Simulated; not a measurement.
# Cr4Sn8, PBE: a self-consistent calculation at fixed positions

Program: an electronic-structure code (development build), plane waves with its own PAW datasets. The cell is a slab in vacuum. It was generated, and needn't be a real material.

## Input

Lengths are in Å, energies in eV and positions fractional. Keys for the starting density, mixing and convergence are left out.

```yaml
crystal:
  lattice:
    - [10.013742, 0.0, 0.0]
    - [-0.620675, 5.484216, 0.0]
    - [0.0, 0.0, 13.959833]
  atoms:
    - { symbol: Cr, position: [0.203238, 0.184886, 0.116535] }
    - { symbol: Cr, position: [0.758542, 0.078712, 0.043134] }
    - { symbol: Cr, position: [0.221399, 0.687767, 0.120385] }
    - { symbol: Cr, position: [0.674707, 0.793781, 0.212315] }
    - { symbol: Sn, position: [0.761969, 0.332465, 0.209949] }
    - { symbol: Sn, position: [0.067022, 0.398411, 0.277031] }
    - { symbol: Sn, position: [0.651661, 0.539407, 0.031983] }
    - { symbol: Sn, position: [0.232047, 0.934376, 0.300874] }
    - { symbol: Sn, position: [0.991479, 0.391064, 0.026516] }
    - { symbol: Sn, position: [0.955479, 0.867804, 0.129286] }
    - { symbol: Sn, position: [0.423085, 0.523331, 0.220622] }
    - { symbol: Sn, position: [0.474044, 0.986063, 0.102371] }
kpoints:
  mp_grid: { grid: [2, 4, 1], shift: [0.0, 0.5, 0.0] }
magnetization:
  spin_polarized: false
scf:
  occupations: { method: fermi_dirac }
  lower_state_search: "off"
hamiltonian:
  pseudopotentials: { kind: paw }
  xc: pbe
basis:
  ecutwfc: 420
```

## Result

- Free energy: -61694.1942 eV per cell, -5141.1829 eV per atom (its zero depends on the PAW datasets)
- Energy extrapolated to zero smearing: -61693.8505 eV per cell
- Valence electrons: 168
- k-points at the start of the run: 4
- Spin: not polarised

Electrons near each atom are the smooth valence density's integral over a sphere (radii in Å: Cr 1.40, Sn 1.40). The spheres may overlap, only waves up to 11 Å⁻¹ are summed, and the values aren't ionic charges.

| Atom | Electrons |
|---|---|
| Cr 1 | 13.03 |
| Cr 2 | 13.11 |
| Cr 3 | 13.10 |
| Cr 4 | 13.03 |
| Sn 5 | 12.23 |
| Sn 6 | 12.10 |
| Sn 7 | 12.14 |
| Sn 8 | 12.10 |
| Sn 9 | 12.20 |
| Sn 10 | 12.22 |
| Sn 11 | 12.20 |
| Sn 12 | 12.18 |

Long-wave Fourier components of the smooth valence density, as its integral over the cell times exp(-iG·r), in electrons:

| h k l | d, Å | Re | Im |
|---|---|---|---|
| 0 0 1 | 13.960 | 82.7 | -111 |
| 1 0 0 | 9.950 | 8.89 | 0.72 |
| 1 0 1 | 8.103 | -6.33 | 12.0 |
| 1 0 -1 | 8.103 | 12.8 | 18.4 |
| 0 0 2 | 6.980 | -16.4 | -70.4 |
| 1 0 2 | 5.714 | 10.0 | 19.0 |
| 1 0 -2 | 5.714 | -0.34 | 13.4 |
| 0 1 0 | 5.484 | -2.52 | 0.46 |
| 0 1 1 | 5.104 | 6.57 | -2.21 |
| 0 1 -1 | 5.104 | -4.78 | -3.93 |
| 1 -1 0 | 5.049 | -8.21 | 13.4 |
| 2 0 0 | 4.975 | -20.5 | -18.9 |
| 1 -1 1 | 4.748 | 3.46 | 11.3 |
| 1 -1 -1 | 4.748 | -11.9 | 7.45 |

This state isn't known to be the ground state.
